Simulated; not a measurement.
# Rh2N2, LDA +U: a self-consistent calculation at fixed positions

Program: an electronic-structure code (development build), plane waves with its own PAW datasets. The cell is a known structure type with other elements put in, at an estimated volume. It was generated, and needn't be a real material.

## Input

Lengths are in Å, energies in eV and positions fractional. Keys for the starting density, mixing and convergence are left out.

```yaml
crystal:
  lattice:
    - [2.31144783, 2.31144783, 0.0]
    - [-2.31144783, 2.31144783, 0.0]
    - [0.0, 0.0, 4.62289567]
  atoms:
    - { symbol: Rh, position: [0.0, 0.0, 0.0], spin: 4.0 }
    - { symbol: Rh, position: [0.5, 0.5, 0.5], spin: 4.0 }
    - { symbol: "N", position: [0.5, 0.0, 0.25] }
    - { symbol: "N", position: [0.0, 0.5, 0.75] }
kpoints:
  mp_grid: { grid: [6, 6, 4], shift: [0.0, 0.0, 0.0] }
magnetization:
  spin_polarized: true
scf:
  occupations: { method: gaussian, width: 0.0376 }
hamiltonian:
  pseudopotentials: { kind: paw }
  xc: lda
  hubbard:
    projectors: all-electron-ortho-atomic
    sites: [{ species: Rh, l: d, u_eff: 2.88 }]
basis:
  ecutwfc: 420
```

## Result

- Free energy: -13298.6687 eV per cell, -3324.6672 eV per atom (its zero depends on the PAW datasets)
- Energy extrapolated to zero smearing: -13298.6669 eV per cell
- Valence electrons: 44
- k-points at the start of the run: 30
- Spin: collinear, with every site's spin moment under 0.01 μB

Electrons near each atom are the smooth valence density's integral over a sphere (radii in Å: Rh 1.40, N 1.02). The spheres may overlap, only waves up to 11 Å⁻¹ are summed, and the values aren't ionic charges.

| Atom | Electrons |
|---|---|
| Rh 1 | 16.67 |
| Rh 2 | 16.67 |
| N 3 | 4.88 |
| N 4 | 4.88 |

Long-wave Fourier components of the smooth valence density, as its integral over the cell times exp(-iG·r), in electrons:

| h k l | d, Å | Re | Im |
|---|---|---|---|
| 0 1 1 | 2.669 | 19.1 | -5.93 |
| 0 1 -1 | 2.669 | 19.1 | 5.93 |
| 1 0 1 | 2.669 | 19.1 | 5.93 |
| 1 0 -1 | 2.669 | 19.1 | -5.93 |
| 0 0 2 | 2.311 | 11.4 | 0.00 |
| 1 1 0 | 2.311 | 11.4 | 0.00 |
| 1 -1 0 | 2.311 | 11.4 | 0.00 |
| 1 1 2 | 1.634 | 11.8 | 0.00 |
| 1 1 -2 | 1.634 | 11.8 | 0.00 |
| 1 -1 2 | 1.634 | 11.8 | 0.00 |
| 1 -1 -2 | 1.634 | 11.8 | 0.00 |
| 0 2 0 | 1.634 | 11.8 | 0.00 |
| 2 0 0 | 1.634 | 11.8 | 0.00 |
| 0 1 3 | 1.394 | 6.24 | 1.54 |

This state isn't known to be the ground state.
